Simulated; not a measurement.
# Ni2MnAl, r2SCAN: a self-consistent calculation at fixed positions

Program: an electronic-structure code (development build), plane waves with its own PAW datasets. The cell is a known structure type with other elements put in, at an estimated volume. It was generated, and needn't be a real material.

## Input

Lengths are in Å, energies in eV and positions fractional. Keys for the starting density, mixing and convergence are left out.

```yaml
crystal:
  lattice:
    - [0.0, 2.788408, 2.788408]
    - [2.788408, 0.0, 2.788408]
    - [2.788408, 2.788408, 0.0]
  atoms:
    - { symbol: Ni, position: [0.25, 0.25, 0.25] }
    - { symbol: Ni, position: [0.75, 0.75, 0.75] }
    - { symbol: Mn, position: [0.0, 0.0, 0.0] }
    - { symbol: Al, position: [0.5, 0.5, 0.5] }
kpoints:
  mp_grid: { grid: [6, 6, 6], shift: [0.0, 0.0, 0.0] }
magnetization:
  spin_polarized: false
scf:
  occupations: { method: fermi_dirac }
  lower_state_search: "off"
hamiltonian:
  pseudopotentials: { kind: paw }
  xc: r2scan
basis:
  ecutwfc: 500
```

## Result

- Free energy: -16134.9330 eV per cell, -4033.7332 eV per atom (its zero depends on the PAW datasets)
- Energy extrapolated to zero smearing: -16134.8028 eV per cell
- Valence electrons: 54
- k-points at the start of the run: 16
- Spin: not polarised

Electrons near each atom are the smooth valence density's integral over a sphere (radii in Å: Ni 1.38, Mn 1.40, Al 1.40). The spheres may overlap, only waves up to 11 Å⁻¹ are summed, and the values aren't ionic charges.

| Atom | Electrons |
|---|---|
| Ni 1 | 18.15 |
| Ni 2 | 18.15 |
| Mn 3 | 14.95 |
| Al 4 | 2.76 |

Long-wave Fourier components of the smooth valence density, as its integral over the cell times exp(-iG·r), in electrons:

| h k l | d, Å | Re | Im |
|---|---|---|---|
| 0 0 1 | 3.220 | 10.2 | 0.00 |
| 0 1 0 | 3.220 | 10.2 | 0.00 |
| 1 0 0 | 3.220 | 10.2 | 0.00 |
| 1 1 1 | 3.220 | 10.2 | 0.00 |
| 0 1 1 | 2.788 | -16.0 | 0.00 |
| 1 0 1 | 2.788 | -16.0 | 0.00 |
| 1 1 0 | 2.788 | -16.0 | 0.00 |
| 0 1 -1 | 1.972 | 27.8 | 0.00 |
| 1 0 -1 | 1.972 | 27.8 | 0.00 |
| 1 1 2 | 1.972 | 27.8 | 0.00 |
| 1 -1 0 | 1.972 | 27.8 | 0.00 |
| 1 2 1 | 1.972 | 27.8 | 0.00 |
| 2 1 1 | 1.972 | 27.8 | 0.00 |
| 1 1 -1 | 1.681 | 6.25 | 0.00 |

This state isn't known to be the ground state.
